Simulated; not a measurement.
# InSb, PBE: a self-consistent calculation at fixed positions

Program: an electronic-structure code (development build), plane waves with its own PAW datasets. The cell is a known structure type with other elements put in, at an estimated volume. It was generated, and needn't be a real material.

## Input

Lengths are in Å, energies in eV and positions fractional. Keys for the starting density, mixing and convergence are left out.

```yaml
crystal:
  lattice:
    - [0.0, 3.188916, 3.188916]
    - [3.188916, 0.0, 3.188916]
    - [3.188916, 3.188916, 0.0]
  atoms:
    - { symbol: In, position: [0.0, 0.0, 0.0] }
    - { symbol: Sb, position: [0.25, 0.25, 0.25] }
kpoints:
  mp_grid: { grid: [5, 5, 5], shift: [0.0, 0.0, 0.0] }
magnetization:
  spin_polarized: false
scf:
  occupations: { method: fermi_dirac, width: 0.0302 }
  lower_state_search: "off"
hamiltonian:
  pseudopotentials: { kind: paw }
  xc: pbe
basis:
  ecutwfc: 420
```

## Result

- Free energy: -12082.3975 eV per cell, -6041.1987 eV per atom (its zero depends on the PAW datasets)
- Energy extrapolated to zero smearing: -12082.3971 eV per cell
- Valence electrons: 28
- k-points at the start of the run: 10
- Spin: not polarised

Electrons near each atom are the smooth valence density's integral over a sphere (radii in Å: In 1.40, Sb 1.40). The spheres may overlap, only waves up to 11 Å⁻¹ are summed, and the values aren't ionic charges.

| Atom | Electrons |
|---|---|
| In 1 | 11.57 |
| Sb 2 | 13.26 |

Long-wave Fourier components of the smooth valence density, as its integral over the cell times exp(-iG·r), in electrons:

| h k l | d, Å | Re | Im |
|---|---|---|---|
| 0 0 1 | 3.682 | 8.83 | -10.4 |
| 0 1 0 | 3.682 | 8.83 | -10.4 |
| 1 0 0 | 3.682 | 8.83 | -10.4 |
| 1 1 1 | 3.682 | 8.83 | 10.4 |
| 0 1 1 | 3.189 | -1.40 | 0.00 |
| 1 0 1 | 3.189 | -1.40 | 0.00 |
| 1 1 0 | 3.189 | -1.40 | 0.00 |
| 0 1 -1 | 2.255 | 12.3 | 0.00 |
| 1 0 -1 | 2.255 | 12.3 | 0.00 |
| 1 1 2 | 2.255 | 12.3 | 0.00 |
| 1 2 1 | 2.255 | 12.3 | 0.00 |
| 1 -1 0 | 2.255 | 12.3 | 0.00 |
| 2 1 1 | 2.255 | 12.3 | 0.00 |
| 0 1 2 | 1.923 | 4.42 | 5.51 |

This state isn't known to be the ground state.
